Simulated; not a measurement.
# N8C4Bi4, PBE: a self-consistent calculation at fixed positions

Program: an electronic-structure code (development build), plane waves with its own PAW datasets. The cell is a known structure type with other elements put in, at an estimated volume. It was generated, and needn't be a real material.

## Input

Lengths are in Å, energies in eV and positions fractional. Keys for the starting density, mixing and convergence are left out.

```yaml
crystal:
  lattice:
    - [5.616294, 0.0, 0.0]
    - [0.0, 11.865723, 0.0]
    - [0.0, 0.0, 3.911076]
  atoms:
    - { symbol: "N", position: [0.43, 0.144, 0.475] }
    - { symbol: "N", position: [0.57, 0.856, 0.975] }
    - { symbol: "N", position: [0.07, 0.644, 0.975] }
    - { symbol: "N", position: [0.93, 0.356, 0.475] }
    - { symbol: C, position: [0.62, 0.102, 0.46] }
    - { symbol: C, position: [0.38, 0.898, 0.96] }
    - { symbol: C, position: [0.88, 0.602, 0.96] }
    - { symbol: C, position: [0.12, 0.398, 0.46] }
    - { symbol: Bi, position: [0.1071, 0.1359, 0.0] }
    - { symbol: Bi, position: [0.8929, 0.8641, 0.5] }
    - { symbol: Bi, position: [0.3929, 0.6359, 0.5] }
    - { symbol: Bi, position: [0.6071, 0.3641, 0.0] }
    - { symbol: "N", position: [0.826, 0.059, 0.45] }
    - { symbol: "N", position: [0.174, 0.941, 0.95] }
    - { symbol: "N", position: [0.674, 0.559, 0.95] }
    - { symbol: "N", position: [0.326, 0.441, 0.45] }
kpoints:
  mp_grid: { grid: [3, 2, 5], shift: [0.5, 0.5, 0.5] }
magnetization:
  spin_polarized: false
scf:
  occupations: { method: fermi_dirac }
  lower_state_search: "off"
hamiltonian:
  pseudopotentials: { kind: paw }
  xc: pbe
basis:
  ecutwfc: 420
```

## Result

- Free energy: -53653.6149 eV per cell, -3353.3509 eV per atom (its zero depends on the PAW datasets)
- Energy extrapolated to zero smearing: -53653.4836 eV per cell
- Valence electrons: 116
- k-points at the start of the run: 6
- Spin: not polarised

Electrons near each atom are the smooth valence density's integral over a sphere (radii in Å: N 1.02, C 1.06, Bi 1.40). The spheres may overlap, only waves up to 11 Å⁻¹ are summed, and the values aren't ionic charges.

| Atom | Electrons |
|---|---|
| N 1 | 5.34 |
| N 2 | 5.34 |
| N 3 | 5.34 |
| N 4 | 5.34 |
| C 5 | 5.30 |
| C 6 | 5.30 |
| C 7 | 5.30 |
| C 8 | 5.30 |
| Bi 9 | 12.59 |
| Bi 10 | 12.59 |
| Bi 11 | 12.59 |
| Bi 12 | 12.59 |
| N 13 | 5.23 |
| N 14 | 5.23 |
| N 15 | 5.23 |
| N 16 | 5.23 |

Long-wave Fourier components of the smooth valence density, as its integral over the cell times exp(-iG·r), in electrons:

| h k l | d, Å | Re | Im |
|---|---|---|---|
| 0 2 0 | 5.933 | 6.15 | 0.00 |
| 1 1 0 | 5.076 | 13.9 | 0.00 |
| 1 -1 0 | 5.076 | 13.9 | 0.00 |
| 1 2 0 | 4.079 | -14.6 | 0.00 |
| 1 -2 0 | 4.079 | 14.6 | 0.00 |
| 0 1 1 | 3.715 | -5.17 | -5.10 |
| 0 1 -1 | 3.715 | 5.17 | -5.10 |
| 1 3 0 | 3.234 | -4.77 | 0.00 |
| 1 -3 0 | 3.234 | -4.77 | 0.00 |
| 1 1 1 | 3.098 | 4.23 | -25.4 |
| 1 1 -1 | 3.098 | -4.23 | -25.4 |
| 1 -1 1 | 3.098 | 4.23 | -25.4 |
| 1 -1 -1 | 3.098 | -4.23 | -25.4 |
| 0 4 0 | 2.966 | -47.7 | 0.00 |

This state isn't known to be the ground state.
